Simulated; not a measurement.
# Cu6S6, PBE: a self-consistent calculation at fixed positions

Program: an electronic-structure code (development build), plane waves with its own PAW datasets. The cell is disordered. It was generated, and needn't be a real material.

## Input

Lengths are in Å, energies in eV and positions fractional. Keys for the starting density, mixing and convergence are left out.

```yaml
crystal:
  lattice:
    - [5.486585, -1.143126, -0.039082]
    - [0.955773, 5.552227, -0.108883]
    - [-0.096825, 0.237234, 6.481952]
  atoms:
    - { symbol: Cu, position: [0.210654, 0.725323, 0.404287] }
    - { symbol: Cu, position: [0.198383, 0.210224, 0.457224] }
    - { symbol: Cu, position: [0.486604, 0.626775, 0.74941] }
    - { symbol: Cu, position: [0.66216, 0.179494, 0.689779] }
    - { symbol: Cu, position: [0.538916, 0.142762, 0.166488] }
    - { symbol: Cu, position: [0.228569, 0.020277, 0.847897] }
    - { symbol: S, position: [0.910831, 0.811583, 0.071282] }
    - { symbol: S, position: [0.781499, 0.876259, 0.417631] }
    - { symbol: S, position: [0.94467, 0.675651, 0.721627] }
    - { symbol: S, position: [0.877518, 0.442418, 0.262173] }
    - { symbol: S, position: [0.170145, 0.441613, 0.995483] }
    - { symbol: S, position: [0.525646, 0.634525, 0.14412] }
kpoints:
  mp_grid: { grid: [3, 3, 3], shift: [0.5, 0.5, 0.0] }
magnetization:
  spin_polarized: false
scf:
  occupations: { method: fermi_dirac }
  lower_state_search: "off"
hamiltonian:
  pseudopotentials: { kind: paw }
  xc: pbe
basis:
  ecutwfc: 420
```

## Result

- Free energy: -45154.4372 eV per cell, -3762.8698 eV per atom (its zero depends on the PAW datasets)
- Energy extrapolated to zero smearing: -45154.3234 eV per cell
- Valence electrons: 150
- k-points at the start of the run: 14
- Spin: not polarised

Electrons near each atom are the smooth valence density's integral over a sphere (radii in Å: Cu 1.40, S 1.32). The spheres may overlap, only waves up to 11 Å⁻¹ are summed, and the values aren't ionic charges.

| Atom | Electrons |
|---|---|
| Cu 1 | 18.27 |
| Cu 2 | 18.12 |
| Cu 3 | 18.21 |
| Cu 4 | 18.01 |
| Cu 5 | 18.17 |
| Cu 6 | 18.22 |
| S 7 | 5.34 |
| S 8 | 5.28 |
| S 9 | 5.24 |
| S 10 | 5.32 |
| S 11 | 5.23 |
| S 12 | 5.30 |

Long-wave Fourier components of the smooth valence density, as the integral over the cell of the density times exp(-iG·r), in electrons:

| h k l | d, Å | Re | Im |
|---|---|---|---|
| 0 0 1 | 6.484 | -12.4 | 10.2 |
| 0 1 0 | 5.631 | 16.2 | -6.87 |
| 1 0 0 | 5.599 | -21.0 | -24.5 |
| 1 0 -1 | 4.299 | -7.68 | 21.1 |
| 0 1 1 | 4.279 | 2.44 | 2.22 |
| 0 1 -1 | 4.224 | 6.42 | -1.11 |
| 1 0 1 | 4.179 | -14.1 | 0.27 |
| 1 -1 0 | 4.040 | -9.79 | -14.2 |
| 1 1 0 | 3.904 | 8.01 | 4.12 |
| 1 -1 -1 | 3.476 | 4.37 | -23.1 |
| 1 -1 1 | 3.384 | -2.35 | 1.41 |
| 1 1 -1 | 3.360 | -24.6 | -21.8 |
| 1 1 1 | 3.329 | 14.1 | 16.1 |
| 0 0 2 | 3.242 | -20.1 | 9.46 |

This state isn't known to be the ground state.
